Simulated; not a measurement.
# NiS4Cu2Ge, r2SCAN: a self-consistent calculation at fixed positions

Program: an electronic-structure code (development build), plane waves with its own PAW datasets. The cell is a known structure type with other elements put in, at an estimated volume. It was generated, and needn't be a real material.

## Input

Lengths are in Å, energies in eV and positions fractional. Keys for the starting density, mixing and convergence are left out.

```yaml
crystal:
  lattice:
    - [0.0, 5.262106, 0.0]
    - [5.262106, 0.0, 0.0]
    - [2.631053, 2.631053, -5.202239]
  atoms:
    - { symbol: Ni, position: [0.0, 0.0, 0.0] }
    - { symbol: S, position: [0.387, 0.387, 0.736] }
    - { symbol: S, position: [0.613, 0.123, 0.264] }
    - { symbol: S, position: [0.877, 0.877, 0.736] }
    - { symbol: S, position: [0.123, 0.613, 0.264] }
    - { symbol: Cu, position: [0.75, 0.25, 0.5] }
    - { symbol: Cu, position: [0.25, 0.75, 0.5] }
    - { symbol: Ge, position: [0.5, 0.5, 0.0] }
kpoints:
  mp_grid: { grid: [4, 4, 4], shift: [0.0, 0.0, 0.0] }
magnetization:
  spin_polarized: false
scf:
  occupations: { method: fermi_dirac }
  lower_state_search: "off"
hamiltonian:
  pseudopotentials: { kind: paw }
  xc: r2scan
basis:
  ecutwfc: 500
```

## Result

- Free energy: -27036.8175 eV per cell, -3379.6022 eV per atom (its zero depends on the PAW datasets)
- Energy extrapolated to zero smearing: -27036.7120 eV per cell
- Valence electrons: 94
- k-points at the start of the run: 13
- Spin: not polarised

Electrons near each atom are the smooth valence density's integral over a sphere (radii in Å: Ni 1.38, S 1.32, Cu 1.40, Ge 1.40). The spheres may overlap, only waves up to 11 Å⁻¹ are summed, and the values aren't ionic charges.

| Atom | Electrons |
|---|---|
| Ni 1 | 17.61 |
| S 2 | 5.50 |
| S 3 | 5.50 |
| S 4 | 5.50 |
| S 5 | 5.50 |
| Cu 6 | 19.06 |
| Cu 7 | 19.06 |
| Ge 8 | 13.25 |

Long-wave Fourier components of the smooth valence density, as the integral over the cell of the density times exp(-iG·r), in electrons:

| h k l | d, Å | Re | Im |
|---|---|---|---|
| 0 0 1 | 5.202 | -7.79 | 0.00 |
| 0 1 0 | 4.696 | 3.90 | 0.00 |
| 0 1 1 | 4.696 | 3.90 | 0.00 |
| 1 0 0 | 4.696 | 3.90 | 0.00 |
| 1 0 1 | 4.696 | 3.90 | 0.00 |
| 1 1 1 | 3.721 | -6.21 | 0.00 |
| 1 -1 0 | 3.721 | -6.21 | 0.00 |
| 1 1 0 | 3.026 | 52.5 | 10.5 |
| 1 1 2 | 3.026 | 52.5 | -10.5 |
| 1 -1 1 | 3.026 | 52.5 | 10.5 |
| 1 -1 -1 | 3.026 | 52.5 | -10.5 |
| 0 1 2 | 2.896 | 4.30 | 0.00 |
| 0 1 -1 | 2.896 | 4.30 | 0.00 |
| 1 0 2 | 2.896 | 4.30 | 0.00 |

This state isn't known to be the ground state. Spin polarisation was switched off, and a magnetic state may lie much lower.
